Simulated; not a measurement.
# Ti2O4, PBE with spin-orbit coupling: a self-consistent calculation at fixed positions

Program: an electronic-structure code (development build), plane waves with its own PAW datasets. The cell matches entry 1532819 of the Crystallography Open Database, at 1.022 times its volume per atom.

## Input

Lengths are in Å, energies in eV and positions fractional. Keys for the starting density, mixing and convergence are left out.

```yaml
crystal:
  lattice:
    - [4.659285, 0.0, 0.0]
    - [0.0, 4.659285, 0.0]
    - [0.0, 0.0, 3.00224]
  atoms:
    - { symbol: Ti, position: [0.0, 0.0, 0.0], spin: 1, spin_axis: [0.0, 0.0, 1.0] }
    - { symbol: Ti, position: [0.5, 0.5, 0.5], spin: 1, spin_axis: [0.0, 0.0, 1.0] }
    - { symbol: O, position: [0.2821, 0.2821, 0.0] }
    - { symbol: O, position: [0.2179, 0.7821, 0.5] }
    - { symbol: O, position: [0.7179, 0.7179, 0.0] }
    - { symbol: O, position: [0.7821, 0.2179, 0.5] }
kpoints:
  mp_grid: { grid: [4, 4, 6], shift: [0.0, 0.0, 0.5] }
magnetization:
  noncollinear: true
  spin_orbit: true
scf:
  occupations: { method: gaussian, width: 0.0199 }
hamiltonian:
  pseudopotentials: { kind: paw_fr }
  xc: pbe
total_charge: 1
basis:
  ecutwfc: 420
```

## Result

- Free energy: -7284.6663 eV per cell, -1214.1111 eV per atom (its zero depends on the PAW datasets)
- Energy extrapolated to zero smearing: -7284.6659 eV per cell
- Valence electrons: 47
- k-points at the start of the run: 18
- Spin: spinor wavefunctions
- Total spin moment of the cell: about (0.0, 0.0, -1.0) μB

Electrons near each atom are the smooth valence density's integral over a sphere (radii in Å: Ti 1.40, O 0.95). The spheres may overlap, only waves up to 11 Å⁻¹ are summed, and the values aren't ionic charges. The spin moments are the program's own, under a smooth weight round each atom that overlaps its neighbours', so an atom can show some of a neighbour's spin and they needn't add up to the total.

| Atom | Electrons | Spin moment (x, y, z), μB |
|---|---|---|
| Ti 1 | 11.59 | 0.00, 0.00, 0.02 |
| Ti 2 | 11.59 | 0.00, 0.00, 0.02 |
| O 3 | 5.62 | 0.00, 0.00, -0.25 |
| O 4 | 5.62 | 0.00, 0.00, -0.25 |
| O 5 | 5.62 | 0.00, 0.00, -0.25 |
| O 6 | 5.62 | 0.00, 0.00, -0.25 |

Long-wave Fourier components of the smooth valence density, as its integral over the cell times exp(-iG·r), in electrons:

| h k l | d, Å | Re | Im |
|---|---|---|---|
| 1 1 0 | 3.295 | 15.8 | 0.00 |
| 1 -1 0 | 3.295 | 15.8 | 0.00 |
| 0 1 1 | 2.524 | 9.19 | 0.00 |
| 0 1 -1 | 2.524 | 9.19 | 0.00 |
| 1 0 1 | 2.524 | 9.19 | 0.00 |
| 1 0 -1 | 2.524 | 9.19 | 0.00 |
| 0 2 0 | 2.330 | -1.89 | 0.00 |
| 2 0 0 | 2.330 | -1.89 | 0.00 |
| 1 1 1 | 2.219 | -13.2 | 0.00 |
| 1 1 -1 | 2.219 | -13.2 | 0.00 |
| 1 -1 1 | 2.219 | 13.2 | 0.00 |
| 1 -1 -1 | 2.219 | 13.2 | 0.00 |
| 1 2 0 | 2.084 | 4.78 | 0.00 |
| 1 -2 0 | 2.084 | -4.78 | 0.00 |

This state isn't known to be the ground state.
